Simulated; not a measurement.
# Eu2In4As4, PBE: a self-consistent calculation at fixed positions

Program: an electronic-structure code (development build), plane waves with its own PAW datasets. The cell is strained, with displaced atoms. It was generated, and needn't be a real material.

## Input

Lengths are in Å, energies in eV and positions fractional. Keys for the starting density, mixing and convergence are left out.

```yaml
crystal:
  lattice:
    - [4.202356, -0.024161, 0.060751]
    - [-2.122102, 3.762475, 0.010167]
    - [0.258347, 0.199081, 18.326202]
  atoms:
    - { symbol: Eu, position: [0.07025, 0.043544, 0.494362] }
    - { symbol: Eu, position: [0.010351, 0.040109, 0.989802] }
    - { symbol: In, position: [0.661869, 0.365764, 0.306254] }
    - { symbol: In, position: [0.299779, 0.636844, 0.821189] }
    - { symbol: In, position: [0.697045, 0.310506, 0.17984] }
    - { symbol: In, position: [0.258767, 0.628642, 0.669158] }
    - { symbol: As, position: [0.34271, 0.708655, 0.396341] }
    - { symbol: As, position: [0.677197, 0.385033, 0.906448] }
    - { symbol: As, position: [0.368559, 0.752725, 0.105854] }
    - { symbol: As, position: [0.656168, 0.25942, 0.60528] }
kpoints:
  mp_grid: { grid: [5, 5, 1], shift: [0.0, 0.0, 0.0] }
magnetization:
  spin_polarized: false
scf:
  occupations: { method: fermi_dirac }
  lower_state_search: "off"
hamiltonian:
  pseudopotentials: { kind: paw }
  xc: pbe
basis:
  ecutwfc: 420
```

## Result

- Free energy: -59339.2014 eV per cell, -5933.9201 eV per atom (its zero depends on the PAW datasets)
- Energy extrapolated to zero smearing: -59338.2840 eV per cell
- Valence electrons: 146
- k-points at the start of the run: 13
- Spin: not polarised

Electrons near each atom are the smooth valence density's integral over a sphere (radii in Å: Eu 1.40, In 1.40, As 1.40). The spheres may overlap, only waves up to 11 Å⁻¹ are summed, and the values aren't ionic charges.

| Atom | Electrons |
|---|---|
| Eu 1 | 14.73 |
| Eu 2 | 14.76 |
| In 3 | 11.52 |
| In 4 | 11.39 |
| In 5 | 11.64 |
| In 6 | 11.49 |
| As 7 | 14.01 |
| As 8 | 14.14 |
| As 9 | 14.06 |
| As 10 | 14.14 |

Long-wave Fourier components of the smooth valence density, as the integral over the cell of the density times exp(-iG·r), in electrons:

| h k l | d, Å | Re | Im |
|---|---|---|---|
| 0 0 1 | 18.317 | 0.83 | -1.19 |
| 0 0 2 | 9.159 | 16.6 | 0.04 |
| 0 0 3 | 6.106 | 1.36 | 7.08 |
| 0 0 4 | 4.579 | -23.4 | 7.82 |
| 0 1 0 | 3.749 | -11.2 | -4.11 |
| 0 1 1 | 3.689 | -3.16 | -3.43 |
| 1 -1 0 | 3.684 | -25.8 | -1.87 |
| 0 0 5 | 3.663 | 0.22 | -0.32 |
| 0 1 -1 | 3.658 | -2.76 | 6.99 |
| 1 0 0 | 3.647 | -14.7 | -5.05 |
| 1 -1 1 | 3.621 | -2.56 | 1.88 |
| 1 -1 -1 | 3.601 | 8.44 | -1.93 |
| 1 0 1 | 3.601 | 7.27 | 13.8 |
| 1 0 -1 | 3.552 | -6.83 | 1.41 |

This state isn't known to be the ground state. Spin polarisation was switched off, and a magnetic state may lie much lower.
